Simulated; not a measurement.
# Cl4K2Cr, PBEsol with spin-orbit coupling: a self-consistent calculation at fixed positions

Program: an electronic-structure code (development build), plane waves with its own PAW datasets. The cell is a known structure type with other elements put in, at an estimated volume. It was generated, and needn't be a real material.

## Input

Lengths are in Å, energies in eV and positions fractional. Keys for the starting density, mixing and convergence are left out.

```yaml
crystal:
  lattice:
    - [6.979554, 0.0, 0.0]
    - [0.0, 6.979554, 0.0]
    - [0.0, 0.0, 4.052788]
  atoms:
    - { symbol: Cl, position: [0.23214, 0.23214, 0.0] }
    - { symbol: Cl, position: [0.76786, 0.23214, 0.0] }
    - { symbol: Cl, position: [0.76786, 0.76786, 0.0] }
    - { symbol: Cl, position: [0.23214, 0.76786, 0.0] }
    - { symbol: K, position: [0.0, 0.5, 0.5] }
    - { symbol: K, position: [0.5, 0.0, 0.5] }
    - { symbol: Cr, position: [0.0, 0.0, 0.0], spin: 3, spin_axis: [0.0, 0.0, 1.0] }
kpoints:
  mp_grid: { grid: [3, 3, 5], shift: [0.0, 0.0, 0.0] }
magnetization:
  noncollinear: true
  spin_orbit: true
scf:
  occupations: { method: fermi_dirac, width: 0.0455 }
hamiltonian:
  pseudopotentials: { kind: paw_fr }
  xc: pbesol
basis:
  ecutwfc: 420
```

## Result

- Free energy: -10635.1443 eV per cell, -1519.3063 eV per atom (its zero depends on the PAW datasets)
- Energy extrapolated to zero smearing: -10635.1443 eV per cell
- Valence electrons: 60
- k-points at the start of the run: 9
- Spin: spinor wavefunctions
- Total spin moment of the cell: about (0.0, 0.0, 4.0) μB

Electrons near each atom are the smooth valence density's integral over a sphere (radii in Å: Cl 1.28, K 1.40, Cr 1.40). The spheres may overlap, only waves up to 11 Å⁻¹ are summed, and the values aren't ionic charges. The spin moments are the program's own, under a smooth weight round each atom that overlaps its neighbours', so an atom can show some of a neighbour's spin and they needn't add up to the total.

| Atom | Electrons | Spin moment (x, y, z), μB |
|---|---|---|
| Cl 1 | 6.26 | 0.00, 0.00, 0.05 |
| Cl 2 | 6.26 | 0.00, 0.00, 0.05 |
| Cl 3 | 6.26 | 0.00, 0.00, 0.05 |
| Cl 4 | 6.26 | 0.00, 0.00, 0.05 |
| K 5 | 7.83 | 0.00, 0.00, 0.00 |
| K 6 | 7.83 | 0.00, 0.00, 0.00 |
| Cr 7 | 13.38 | 0.00, 0.00, 3.20 |

Long-wave Fourier components of the smooth valence density, as its integral over the cell times exp(-iG·r), in electrons:

| h k l | d, Å | Re | Im |
|---|---|---|---|
| 0 1 0 | 6.980 | 15.5 | 0.00 |
| 1 0 0 | 6.980 | 15.5 | 0.00 |
| 1 1 0 | 4.935 | -1.90 | 0.00 |
| 1 -1 0 | 4.935 | -1.90 | 0.00 |
| 0 0 1 | 4.053 | 17.9 | 0.00 |
| 0 1 1 | 3.505 | 12.2 | 0.00 |
| 0 1 -1 | 3.505 | 12.2 | 0.00 |
| 1 0 1 | 3.505 | 12.2 | 0.00 |
| 1 0 -1 | 3.505 | 12.2 | 0.00 |
| 0 2 0 | 3.490 | 4.97 | 0.00 |
| 2 0 0 | 3.490 | 4.97 | 0.00 |
| 1 1 1 | 3.132 | 20.3 | 0.00 |
| 1 1 -1 | 3.132 | 20.3 | 0.00 |
| 1 -1 1 | 3.132 | 20.3 | 0.00 |

This state isn't known to be the ground state.
